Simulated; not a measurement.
# V4Ca11N12, a composed functional: a self-consistent calculation at fixed positions

Program: an electronic-structure code (development build), plane waves with its own PAW datasets. The cell is a crystal's, with a point defect. It was generated, and needn't be a real material.

## Input

Lengths are in Å, energies in eV and positions fractional. Keys for the starting density, mixing and convergence are left out.

```yaml
crystal:
  lattice:
    - [6.805235, 5.135104, -0.022565]
    - [-6.801173, 5.129716, 0.008736]
    - [1.297319, -0.008483, 6.651762]
  atoms:
    - { symbol: V, position: [0.012668, 0.221327, 0.305997] }
    - { symbol: V, position: [0.525015, 0.730636, 0.305224] }
    - { symbol: V, position: [0.47764, 0.275735, 0.704678] }
    - { symbol: V, position: [0.98649, 0.776317, 0.685457] }
    - { symbol: Ca, position: [0.821127, 0.429507, 0.881709] }
    - { symbol: Ca, position: [0.320211, 0.924871, 0.880242] }
    - { symbol: Ca, position: [0.671862, 0.074919, 0.107454] }
    - { symbol: Ca, position: [0.184127, 0.574312, 0.113331] }
    - { symbol: Ca, position: [0.09445, 0.178313, 0.830434] }
    - { symbol: Ca, position: [0.584411, 0.680375, 0.813763] }
    - { symbol: Ca, position: [0.931693, 0.836196, 0.185331] }
    - { symbol: Ca, position: [0.7891, 0.475254, 0.391255] }
    - { symbol: Ca, position: [0.300969, 0.972022, 0.410363] }
    - { symbol: Ca, position: [0.711091, 0.056049, 0.608759] }
    - { symbol: Ca, position: [0.222793, 0.539135, 0.589907] }
    - { symbol: "N", position: [0.931196, 0.32056, 0.122054] }
    - { symbol: "N", position: [0.442815, 0.823556, 0.127929] }
    - { symbol: "N", position: [0.557858, 0.192988, 0.891256] }
    - { symbol: "N", position: [0.053012, 0.685021, 0.865688] }
    - { symbol: "N", position: [0.54274, 0.235069, 0.433462] }
    - { symbol: "N", position: [0.027602, 0.705097, 0.431622] }
    - { symbol: "N", position: [0.975202, 0.291381, 0.557898] }
    - { symbol: "N", position: [0.456896, 0.764243, 0.567505] }
    - { symbol: "N", position: [0.3365, 0.40198, 0.830163] }
    - { symbol: "N", position: [0.849377, 0.918599, 0.820603] }
    - { symbol: "N", position: [0.155769, 0.095498, 0.188144] }
    - { symbol: "N", position: [0.65825, 0.594441, 0.169538] }
kpoints:
  mp_grid: { grid: [3, 3, 3], shift: [0.5, 0.5, 0.0] }
magnetization:
  spin_polarized: false
scf:
  occupations: { method: fermi_dirac }
  lower_state_search: "off"
hamiltonian:
  pseudopotentials: { kind: paw }
  xc: { exchange: { pbe: 0.32, b88: 0.68 }, correlation: pbe }
total_charge: 1
basis:
  ecutwfc: 420
```

## Result

- Free energy: -36333.8966 eV per cell, -1345.6999 eV per atom (its zero depends on the PAW datasets)
- Energy extrapolated to zero smearing: -36333.7308 eV per cell
- Valence electrons: 221
- k-points at the start of the run: 14
- Spin: not polarised

Electrons near each atom are the smooth valence density's integral over a sphere (radii in Å: V 1.40, Ca 1.40, N 1.02). The spheres may overlap, only waves up to 11 Å⁻¹ are summed, and the values aren't ionic charges.

| Atom | Electrons |
|---|---|
| V 1 | 13.27 |
| V 2 | 13.18 |
| V 3 | 13.17 |
| V 4 | 13.37 |
| Ca 5 | 8.52 |
| Ca 6 | 8.50 |
| Ca 7 | 8.54 |
| Ca 8 | 8.46 |
| Ca 9 | 8.51 |
| Ca 10 | 8.48 |
| Ca 11 | 8.50 |
| Ca 12 | 8.55 |
| Ca 13 | 8.48 |
| Ca 14 | 8.51 |
| Ca 15 | 8.52 |
| N 16 | 4.80 |
| N 17 | 4.85 |
| N 18 | 4.80 |
| N 19 | 4.88 |
| N 20 | 4.71 |
| N 21 | 4.88 |
| N 22 | 4.88 |
| N 23 | 4.86 |
| N 24 | 4.75 |
| N 25 | 4.69 |
| N 26 | 4.71 |
| N 27 | 4.68 |

Long-wave Fourier components of the smooth valence density, as its integral over the cell times exp(-iG·r), in electrons:

| h k l | d, Å | Re | Im |
|---|---|---|---|
| 1 0 0 | 8.145 | 6.63 | 3.49 |
| 0 1 0 | 8.135 | 3.44 | 6.53 |
| 1 -1 0 | 6.680 | -11.9 | 3.02 |
| 0 0 1 | 6.655 | -2.29 | 7.59 |
| 0 1 -1 | 5.475 | -3.64 | 3.60 |
| 1 0 1 | 5.465 | 6.82 | -4.83 |
| 1 -1 1 | 5.236 | 22.2 | 7.42 |
| 1 1 0 | 5.132 | 0.78 | -7.57 |
| 1 0 -1 | 4.889 | -3.56 | 8.95 |
| 0 1 1 | 4.878 | 8.82 | -2.56 |
| 1 -1 -1 | 4.323 | -16.4 | -3.63 |
| 2 -1 0 | 4.088 | 8.45 | -3.30 |
| 1 -2 0 | 4.084 | -0.33 | -6.24 |
| 2 0 0 | 4.072 | 28.4 | -5.20 |

This state isn't known to be the ground state.
